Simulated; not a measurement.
# Pb4, r2SCAN: a self-consistent calculation at fixed positions

Program: an electronic-structure code (development build), plane waves with its own PAW datasets. The cell is strained, with displaced atoms. It was generated, and needn't be a real material.

## Input

Lengths are in Å, energies in eV and positions fractional. Keys for the starting density, mixing and convergence are left out.

```yaml
crystal:
  lattice:
    - [-4.977415, -0.001842, -0.007406]
    - [0.007406, 0.000887, 4.974168]
    - [2.494253, 4.971799, 2.491674]
  atoms:
    - { symbol: Pb, position: [0.002753, 0.00319, 0.00684] }
    - { symbol: Pb, position: [0.506968, 0.482265, 0.019077] }
    - { symbol: Pb, position: [0.740804, 0.747918, 0.49687] }
    - { symbol: Pb, position: [0.244979, 0.260514, 0.488214] }
kpoints:
  mp_grid: { grid: [4, 4, 4], shift: [0.0, 0.5, 0.5] }
magnetization:
  spin_polarized: false
scf:
  occupations: { method: fermi_dirac }
  lower_state_search: "off"
hamiltonian:
  pseudopotentials: { kind: paw }
  xc: r2scan
basis:
  ecutwfc: 500
```

## Result

- Free energy: -47683.4170 eV per cell, -11920.8543 eV per atom (its zero depends on the PAW datasets)
- Energy extrapolated to zero smearing: -47683.3839 eV per cell
- Valence electrons: 56
- k-points at the start of the run: 32
- Spin: not polarised

Electrons near each atom are the smooth valence density's integral over a sphere (radii in Å: Pb 1.40). The spheres may overlap, only waves up to 11 Å⁻¹ are summed, and the values aren't ionic charges.

| Atom | Electrons |
|---|---|
| Pb 1 | 11.97 |
| Pb 2 | 11.97 |
| Pb 3 | 11.97 |
| Pb 4 | 11.97 |

Long-wave Fourier components of the smooth valence density, as its integral over the cell times exp(-iG·r), in electrons:

| h k l | d, Å | Re | Im |
|---|---|---|---|
| 0 0 1 | 4.970 | -0.06 | -2.78 |
| 1 0 -1 | 4.452 | 0.85 | -0.52 |
| 1 0 0 | 4.449 | -0.26 | 0.26 |
| 0 1 1 | 4.449 | 0.23 | -0.55 |
| 0 1 0 | 4.448 | -0.74 | -1.31 |
| 1 -1 -1 | 3.524 | -0.01 | -0.33 |
| 1 1 0 | 3.513 | 0.00 | -0.05 |
| 1 -1 -2 | 2.876 | 28.5 | 0.91 |
| 1 -1 0 | 2.873 | 28.4 | -0.07 |
| 1 1 -1 | 2.869 | 28.3 | 0.96 |
| 1 1 1 | 2.869 | 28.4 | -0.02 |
| 1 0 -2 | 2.759 | -0.80 | -0.81 |
| 0 1 2 | 2.758 | 0.22 | 0.16 |
| 1 0 1 | 2.757 | -0.11 | 0.68 |

This state isn't known to be the ground state.
